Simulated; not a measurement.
# Tl3Al2F10, r2SCAN: a self-consistent calculation at fixed positions

Program: an electronic-structure code (development build), plane waves with its own PAW datasets. The cell is a crystal's, with a point defect. It was generated, and needn't be a real material.

## Input

Lengths are in Å, energies in eV and positions fractional. Keys for the starting density, mixing and convergence are left out.

```yaml
crystal:
  lattice:
    - [5.077987, 4.292963, -0.020133]
    - [5.03444, -4.239798, 0.038994]
    - [-0.013986, 0.05353, -7.418619]
  atoms:
    - { symbol: Tl, position: [0.511317, 0.092764, 0.997213] }
    - { symbol: Tl, position: [0.080916, 0.473434, 0.947468] }
    - { symbol: Tl, position: [0.928519, 0.526238, 0.447699] }
    - { symbol: Al, position: [0.003369, 0.977075, 0.702028] }
    - { symbol: Al, position: [0.005082, 0.018598, 0.218957] }
    - { symbol: F, position: [0.259074, 0.750573, 0.742614] }
    - { symbol: F, position: [0.770076, 0.241426, 0.235542] }
    - { symbol: F, position: [0.807487, 0.207914, 0.740917] }
    - { symbol: F, position: [0.234581, 0.759149, 0.215421] }
    - { symbol: F, position: [0.037511, 0.091105, 0.946683] }
    - { symbol: F, position: [0.942509, 0.999786, 0.496401] }
    - { symbol: F, position: [0.2151, 0.18725, 0.733763] }
    - { symbol: F, position: [0.827232, 0.842665, 0.212938] }
    - { symbol: F, position: [0.197513, 0.192876, 0.30053] }
    - { symbol: F, position: [0.791832, 0.768894, 0.772746] }
kpoints:
  mp_grid: { grid: [3, 3, 3], shift: [0.5, 0.0, 0.5] }
magnetization:
  spin_polarized: false
scf:
  occupations: { method: fermi_dirac, width: 0.0189 }
  lower_state_search: "off"
hamiltonian:
  pseudopotentials: { kind: paw }
  xc: r2scan
basis:
  ecutwfc: 500
```

## Result

- Free energy: -43562.5568 eV per cell, -2904.1705 eV per atom (its zero depends on the PAW datasets)
- Energy extrapolated to zero smearing: -43562.5470 eV per cell
- Valence electrons: 115
- k-points at the start of the run: 14
- Spin: not polarised

Electrons near each atom are the smooth valence density's integral over a sphere (radii in Å: Tl 1.40, Al 1.40, F 0.96). The spheres may overlap, only waves up to 11 Å⁻¹ are summed, and the values aren't ionic charges.

| Atom | Electrons |
|---|---|
| Tl 1 | 11.01 |
| Tl 2 | 10.98 |
| Tl 3 | 11.06 |
| Al 4 | 3.74 |
| Al 5 | 2.74 |
| F 6 | 6.64 |
| F 7 | 6.70 |
| F 8 | 6.74 |
| F 9 | 6.64 |
| F 10 | 6.76 |
| F 11 | 6.86 |
| F 12 | 6.67 |
| F 13 | 6.75 |
| F 14 | 6.69 |
| F 15 | 6.63 |

Long-wave Fourier components of the smooth valence density, as its integral over the cell times exp(-iG·r), in electrons:

| h k l | d, Å | Re | Im |
|---|---|---|---|
| 0 0 1 | 7.418 | 11.7 | 2.84 |
| 1 0 0 | 6.554 | 36.9 | -0.04 |
| 0 1 0 | 6.488 | 15.6 | -9.59 |
| 1 1 0 | 5.056 | -7.06 | 3.16 |
| 1 0 1 | 4.932 | -6.25 | -7.40 |
| 0 1 -1 | 4.916 | 6.02 | -6.59 |
| 1 0 -1 | 4.891 | -13.7 | -7.84 |
| 0 1 1 | 4.852 | 7.45 | -5.84 |
| 1 -1 0 | 4.266 | -7.68 | 2.84 |
| 1 1 -1 | 4.185 | -10.1 | 9.36 |
| 1 1 1 | 4.170 | -3.89 | 5.43 |
| 1 -1 1 | 3.721 | -13.8 | 7.78 |
| 0 0 2 | 3.709 | -14.6 | 10.1 |
| 1 -1 -1 | 3.676 | -3.75 | 2.18 |

This state isn't known to be the ground state.
